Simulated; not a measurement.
# F12Na2Bi2Cs4, PBE: a self-consistent calculation at fixed positions

Program: an electronic-structure code (development build), plane waves with its own PAW datasets. The cell is a slab in vacuum. It was generated, and needn't be a real material.

## Input

Lengths are in Å, energies in eV and positions fractional. Keys for the starting density, mixing and convergence are left out.

```yaml
crystal:
  lattice:
    - [6.636191, 0.0, 0.0]
    - [3.436224, -5.776636, 0.0]
    - [0.0, 0.0, 20.460779]
  atoms:
    - { symbol: F, position: [0.274501, 0.814261, 0.033286] }
    - { symbol: F, position: [0.610918, 0.162412, 0.286332] }
    - { symbol: F, position: [0.795601, 0.284592, 0.029439] }
    - { symbol: F, position: [0.129029, 0.628977, 0.288044] }
    - { symbol: F, position: [0.974592, 0.461571, 0.16591] }
    - { symbol: F, position: [0.308369, 0.812078, 0.423632] }
    - { symbol: F, position: [0.470007, 0.9715, 0.166158] }
    - { symbol: F, position: [0.78702, 0.334163, 0.421587] }
    - { symbol: F, position: [0.461293, 0.465447, 0.167852] }
    - { symbol: F, position: [0.782535, 0.810814, 0.422782] }
    - { symbol: F, position: [0.804954, 0.804999, 0.03035] }
    - { symbol: F, position: [0.139276, 0.144448, 0.287352] }
    - { symbol: Na, position: [0.635887, 0.629001, 0.094554] }
    - { symbol: Na, position: [0.964033, 0.980111, 0.355727] }
    - { symbol: Bi, position: [0.285114, 0.314919, 0.226219] }
    - { symbol: Bi, position: [0.629211, 0.656024, 0.481713] }
    - { symbol: Cs, position: [0.287778, 0.294223, 0.031213] }
    - { symbol: Cs, position: [0.613564, 0.646454, 0.287894] }
    - { symbol: Cs, position: [0.954934, 0.971012, 0.162244] }
    - { symbol: Cs, position: [0.295984, 0.318274, 0.416535] }
kpoints:
  mp_grid: { grid: [3, 3, 1], shift: [0.0, 0.0, 0.0] }
magnetization:
  spin_polarized: false
scf:
  occupations: { method: fermi_dirac }
  lower_state_search: "off"
hamiltonian:
  pseudopotentials: { kind: paw }
  xc: pbe
basis:
  ecutwfc: 420
```

## Result

- Free energy: -60160.8800 eV per cell, -3008.0440 eV per atom (its zero depends on the PAW datasets)
- Energy extrapolated to zero smearing: -60160.6213 eV per cell
- Valence electrons: 168
- k-points at the start of the run: 5
- Spin: not polarised

Electrons near each atom are the smooth valence density's integral over a sphere (radii in Å: F 0.96, Na 1.40, Bi 1.40, Cs 1.40). The spheres may overlap, only waves up to 11 Å⁻¹ are summed, and the values aren't ionic charges.

| Atom | Electrons |
|---|---|
| F 1 | 6.52 |
| F 2 | 6.69 |
| F 3 | 6.53 |
| F 4 | 6.70 |
| F 5 | 6.70 |
| F 6 | 6.66 |
| F 7 | 6.66 |
| F 8 | 6.65 |
| F 9 | 6.68 |
| F 10 | 6.66 |
| F 11 | 6.53 |
| F 12 | 6.69 |
| Na 13 | 8.26 |
| Na 14 | 8.23 |
| Bi 15 | 12.72 |
| Bi 16 | 12.67 |
| Cs 17 | 6.67 |
| Cs 18 | 6.69 |
| Cs 19 | 6.69 |
| Cs 20 | 6.68 |

Long-wave Fourier components of the smooth valence density, as its integral over the cell times exp(-iG·r), in electrons:

| h k l | d, Å | Re | Im |
|---|---|---|---|
| 0 0 1 | 20.461 | 1.08 | -103 |
| 0 0 2 | 10.230 | 4.16 | 0.51 |
| 0 0 3 | 6.820 | -0.57 | -26.3 |
| 1 1 0 | 5.805 | -6.46 | -9.38 |
| 0 1 0 | 5.777 | -9.12 | 4.66 |
| 1 0 0 | 5.703 | -9.27 | 4.05 |
| 1 1 1 | 5.585 | 1.16 | 12.2 |
| 1 1 -1 | 5.585 | -6.84 | 0.78 |
| 0 1 1 | 5.559 | -7.90 | -4.78 |
| 0 1 -1 | 5.559 | 6.35 | -11.8 |
| 1 0 1 | 5.494 | -5.70 | -4.38 |
| 1 0 -1 | 5.494 | 8.64 | -8.65 |
| 0 0 4 | 5.115 | 17.3 | 8.88 |
| 1 1 2 | 5.049 | 2.74 | -12.8 |

This state isn't known to be the ground state.
